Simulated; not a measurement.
# CrF6K2Na, PBE: a self-consistent calculation at fixed positions

Program: an electronic-structure code (development build), plane waves with its own PAW datasets. The cell is strained, with displaced atoms. It was generated, and needn't be a real material.

## Input

Lengths are in Å, energies in eV and positions fractional. Keys for the starting density, mixing and convergence are left out.

```yaml
crystal:
  lattice:
    - [-0.030487, 4.132408, 4.223581]
    - [4.339216, -0.039239, 4.232333]
    - [4.377853, 4.179798, -0.077876]
  atoms:
    - { symbol: Cr, position: [0.993562, 0.998898, 0.006506] }
    - { symbol: F, position: [0.773675, 0.220754, 0.233478] }
    - { symbol: F, position: [0.228201, 0.777347, 0.227958] }
    - { symbol: F, position: [0.221342, 0.772233, 0.773029] }
    - { symbol: F, position: [0.771349, 0.220287, 0.77221] }
    - { symbol: F, position: [0.220375, 0.227821, 0.774176] }
    - { symbol: F, position: [0.775271, 0.774234, 0.222302] }
    - { symbol: K, position: [0.247377, 0.24463, 0.255934] }
    - { symbol: K, position: [0.74577, 0.753117, 0.750778] }
    - { symbol: Na, position: [0.491755, 0.511928, 0.496088] }
kpoints:
  mp_grid: { grid: [4, 4, 4], shift: [0.0, 0.5, 0.5] }
magnetization:
  spin_polarized: false
scf:
  occupations: { method: fermi_dirac }
  lower_state_search: "off"
hamiltonian:
  pseudopotentials: { kind: paw }
  xc: pbe
basis:
  ecutwfc: 420
```

## Result

- Free energy: -12799.6164 eV per cell, -1279.9616 eV per atom (its zero depends on the PAW datasets)
- Energy extrapolated to zero smearing: -12799.4117 eV per cell
- Valence electrons: 83
- k-points at the start of the run: 32
- Spin: not polarised

Electrons near each atom are the smooth valence density's integral over a sphere (radii in Å: Cr 1.40, F 0.96, K 1.40, Na 1.40). The spheres may overlap, only waves up to 11 Å⁻¹ are summed, and the values aren't ionic charges.

| Atom | Electrons |
|---|---|
| Cr 1 | 14.18 |
| F 2 | 6.70 |
| F 3 | 6.72 |
| F 4 | 6.69 |
| F 5 | 6.71 |
| F 6 | 6.70 |
| F 7 | 6.72 |
| K 8 | 7.79 |
| K 9 | 7.79 |
| Na 10 | 8.36 |

Long-wave Fourier components of the smooth valence density, as its integral over the cell times exp(-iG·r), in electrons:

| h k l | d, Å | Re | Im |
|---|---|---|---|
| 0 0 1 | 4.994 | 9.16 | -0.64 |
| 0 1 0 | 4.936 | 10.5 | 0.70 |
| 1 0 0 | 4.918 | 9.87 | 0.11 |
| 1 1 1 | 4.873 | 8.53 | 0.14 |
| 0 1 1 | 4.373 | 18.7 | -0.45 |
| 1 1 0 | 4.266 | 18.8 | 0.48 |
| 1 0 1 | 4.175 | 18.6 | 0.80 |
| 1 0 -1 | 3.078 | 16.3 | 1.00 |
| 1 2 1 | 3.030 | 15.9 | -0.59 |
| 1 1 2 | 3.022 | 15.6 | -0.01 |
| 1 -1 0 | 3.017 | 16.0 | 1.66 |
| 0 1 -1 | 3.015 | 16.0 | 0.64 |
| 2 1 1 | 2.954 | 15.6 | 1.00 |
| 0 1 2 | 2.638 | 0.95 | -0.37 |

This state isn't known to be the ground state.
